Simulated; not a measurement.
# SbCuHf, PBE with spin-orbit coupling: a self-consistent calculation at fixed positions

Program: an electronic-structure code (development build), plane waves with its own PAW datasets. The cell is a known structure type with other elements put in, then strained and with its atoms displaced. It was generated, and needn't be a real material.

## Input

Lengths are in Å, energies in eV and positions fractional. Keys for the starting density, mixing and convergence are left out.

```yaml
crystal:
  lattice:
    - [1.94408, 3.434082, 0.005579]
    - [-1.980414, 3.455059, 0.029045]
    - [-0.038049, 0.032413, 6.360793]
  atoms:
    - { symbol: Sb, position: [0.297601, 0.446658, 0.246667] }
    - { symbol: Cu, position: [0.406766, 0.253845, 0.606984], spin: 1, spin_axis: [-0.00598, 0.0051, 0.99997] }
    - { symbol: Hf, position: [0.00139, 0.947467, 0.927305] }
kpoints:
  mp_grid: { grid: [5, 5, 3], shift: [0.0, 0.5, 0.0] }
magnetization:
  noncollinear: true
  spin_orbit: true
scf:
  occupations: { method: fermi_dirac }
hamiltonian:
  pseudopotentials: { kind: paw_fr }
  xc: pbe
basis:
  ecutwfc: 420
```

## Result

- Free energy: -28850.5521 eV per cell, -9616.8507 eV per atom (its zero depends on the PAW datasets)
- Energy extrapolated to zero smearing: -28850.5080 eV per cell
- Valence electrons: 60
- k-points at the start of the run: 75
- Spin: spinor wavefunctions, with every site's spin moment under 0.01 μB

Electrons near each atom are the smooth valence density's integral over a sphere (radii in Å: Sb 1.40, Cu 1.40, Hf 1.40). The spheres may overlap, only waves up to 11 Å⁻¹ are summed, and the values aren't ionic charges.

| Atom | Electrons |
|---|---|
| Sb 1 | 13.21 |
| Cu 2 | 18.35 |
| Hf 3 | 23.71 |

Long-wave Fourier components of the smooth valence density, as its integral over the cell times exp(-iG·r), in electrons:

| h k l | d, Å | Re | Im |
|---|---|---|---|
| 0 0 1 | 6.360 | 7.30 | 8.26 |
| 1 1 0 | 3.444 | 9.22 | 28.9 |
| 0 1 0 | 3.425 | 7.98 | -12.5 |
| 1 0 0 | 3.394 | 2.91 | -18.0 |
| 0 0 2 | 3.180 | 5.02 | -0.81 |
| 1 1 1 | 3.042 | 19.8 | -1.81 |
| 0 1 1 | 3.035 | 18.6 | 31.9 |
| 1 1 -1 | 3.016 | 22.0 | -7.13 |
| 1 0 -1 | 3.001 | 28.4 | 3.35 |
| 0 1 -1 | 2.997 | 11.0 | 1.09 |
| 1 0 1 | 2.988 | 21.5 | 8.48 |
| 0 1 2 | 2.349 | -1.27 | 13.7 |
| 1 1 2 | 2.348 | 14.3 | 15.5 |
| 1 0 -2 | 2.327 | 15.4 | -16.7 |

This state isn't known to be the ground state.
